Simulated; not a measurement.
# O6CdV2, PBE +U: a self-consistent calculation at fixed positions

Program: an electronic-structure code (development build), plane waves with its own PAW datasets. The cell matches entry 1527174 of the Crystallography Open Database, at 0.991 times its volume per atom.

## Input

Lengths are in Å, energies in eV and positions fractional. Keys for the starting density, mixing and convergence are left out.

```yaml
crystal:
  lattice:
    - [4.66609798, 1.77889065, 0.0]
    - [4.66609798, -1.77889065, 0.0]
    - [2.60726139, 0.0, -6.45320503]
  atoms:
    - { symbol: O, position: [0.306, 0.306, 0.5623] }
    - { symbol: O, position: [0.694, 0.694, 0.4377] }
    - { symbol: Cd, position: [0.0, 0.0, 0.0] }
    - { symbol: V, position: [0.188, 0.188, 0.3603] }
    - { symbol: V, position: [0.812, 0.812, 0.6397] }
    - { symbol: O, position: [0.331, 0.331, 0.1265] }
    - { symbol: O, position: [0.669, 0.669, 0.8735] }
    - { symbol: O, position: [0.027, 0.027, 0.3024] }
    - { symbol: O, position: [0.973, 0.973, 0.6976] }
kpoints:
  mp_grid: { grid: [6, 6, 3], shift: [0.5, 0.5, 0.5] }
magnetization:
  spin_polarized: true
scf:
  occupations: { method: fermi_dirac }
hamiltonian:
  pseudopotentials: { kind: paw }
  xc: pbe
  hubbard:
    projectors: all-electron-ortho-atomic
    sites: [{ species: V, l: d, u_eff: 2.99 }]
basis:
  ecutwfc: 420
```

## Result

- Free energy: -17481.2619 eV per cell, -1942.3624 eV per atom (its zero depends on the PAW datasets)
- Energy extrapolated to zero smearing: -17481.2619 eV per cell
- Valence electrons: 82
- k-points at the start of the run: 33
- Spin: collinear, with every site's spin moment under 0.01 μB

Electrons near each atom are the smooth valence density's integral over a sphere (radii in Å: O 0.95, Cd 1.40, V 1.40). The spheres may overlap, only waves up to 11 Å⁻¹ are summed, and the values aren't ionic charges.

| Atom | Electrons |
|---|---|
| O 1 | 5.78 |
| O 2 | 5.78 |
| Cd 3 | 18.67 |
| V 4 | 14.25 |
| V 5 | 14.25 |
| O 6 | 5.72 |
| O 7 | 5.72 |
| O 8 | 5.70 |
| O 9 | 5.70 |

Long-wave Fourier components of the smooth valence density, as its integral over the cell times exp(-iG·r), in electrons:

| h k l | d, Å | Re | Im |
|---|---|---|---|
| 0 0 1 | 6.453 | -2.78 | 0.00 |
| 1 1 1 | 4.445 | 15.3 | 0.00 |
| 1 1 0 | 4.326 | -1.66 | 0.00 |
| 0 1 0 | 3.291 | 22.1 | 0.00 |
| 1 0 0 | 3.291 | 22.1 | 0.00 |
| 1 1 2 | 3.231 | 30.2 | 0.00 |
| 0 0 2 | 3.227 | 9.88 | 0.00 |
| 0 1 1 | 3.117 | -9.11 | 0.00 |
| 1 0 1 | 3.117 | -9.11 | 0.00 |
| 1 1 -1 | 3.097 | 30.1 | 0.00 |
| 0 1 -1 | 2.776 | 20.8 | 0.00 |
| 1 0 -1 | 2.776 | 20.8 | 0.00 |
| 0 1 2 | 2.488 | 4.50 | 0.00 |
| 1 0 2 | 2.488 | 4.50 | 0.00 |

This state isn't known to be the ground state.
